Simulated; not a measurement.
# I4, r2SCAN: a self-consistent calculation at fixed positions

Program: an electronic-structure code (development build), plane waves with its own PAW datasets. The cell matches entry 1010091 of the Crystallography Open Database, at 0.962 times its volume per atom.

## Input

Lengths are in Å, energies in eV and positions fractional. Keys for the starting density, mixing and convergence are left out.

```yaml
crystal:
  lattice:
    - [3.58056556, 2.36647992, 0.0]
    - [3.58056556, -2.36647992, 0.0]
    - [0.0, 0.0, -9.65346137]
  atoms:
    - { symbol: I, position: [0.15, 0.85, 0.883] }
    - { symbol: I, position: [0.35, 0.65, 0.383] }
    - { symbol: I, position: [0.85, 0.15, 0.117] }
    - { symbol: I, position: [0.65, 0.35, 0.617] }
kpoints:
  mp_grid: { grid: [5, 5, 2], shift: [0.0, 0.0, 0.0] }
magnetization:
  spin_polarized: false
scf:
  occupations: { method: fermi_dirac }
  lower_state_search: "off"
hamiltonian:
  pseudopotentials: { kind: paw }
  xc: r2scan
basis:
  ecutwfc: 500
```

## Result

- Free energy: -30111.9787 eV per cell, -7527.9947 eV per atom (its zero depends on the PAW datasets)
- Energy extrapolated to zero smearing: -30111.9786 eV per cell
- Valence electrons: 68
- k-points at the start of the run: 18
- Spin: not polarised

Electrons near each atom are the smooth valence density's integral over a sphere (radii in Å: I 1.40). The spheres may overlap, only waves up to 11 Å⁻¹ are summed, and the values aren't ionic charges.

| Atom | Electrons |
|---|---|
| I 1 | 15.03 |
| I 2 | 15.03 |
| I 3 | 15.03 |
| I 4 | 15.03 |

Long-wave Fourier components of the smooth valence density, as its integral over the cell times exp(-iG·r), in electrons:

| h k l | d, Å | Re | Im |
|---|---|---|---|
| 0 0 2 | 4.827 | 5.47 | 0.00 |
| 0 1 1 | 3.655 | 20.3 | 0.00 |
| 0 1 -1 | 3.655 | 20.3 | 0.00 |
| 1 0 1 | 3.655 | 20.3 | 0.00 |
| 1 0 -1 | 3.655 | 20.3 | 0.00 |
| 1 1 0 | 3.581 | 45.6 | 0.00 |
| 0 1 2 | 3.056 | -33.0 | 0.00 |
| 0 1 -2 | 3.056 | 33.0 | 0.00 |
| 1 0 2 | 3.056 | 33.0 | 0.00 |
| 1 0 -2 | 3.056 | -33.0 | 0.00 |
| 1 1 2 | 2.876 | 3.98 | 0.00 |
| 1 1 -2 | 2.876 | 3.98 | 0.00 |
| 0 1 3 | 2.494 | -12.1 | 0.00 |
| 0 1 -3 | 2.494 | -12.1 | 0.00 |

This state isn't known to be the ground state.
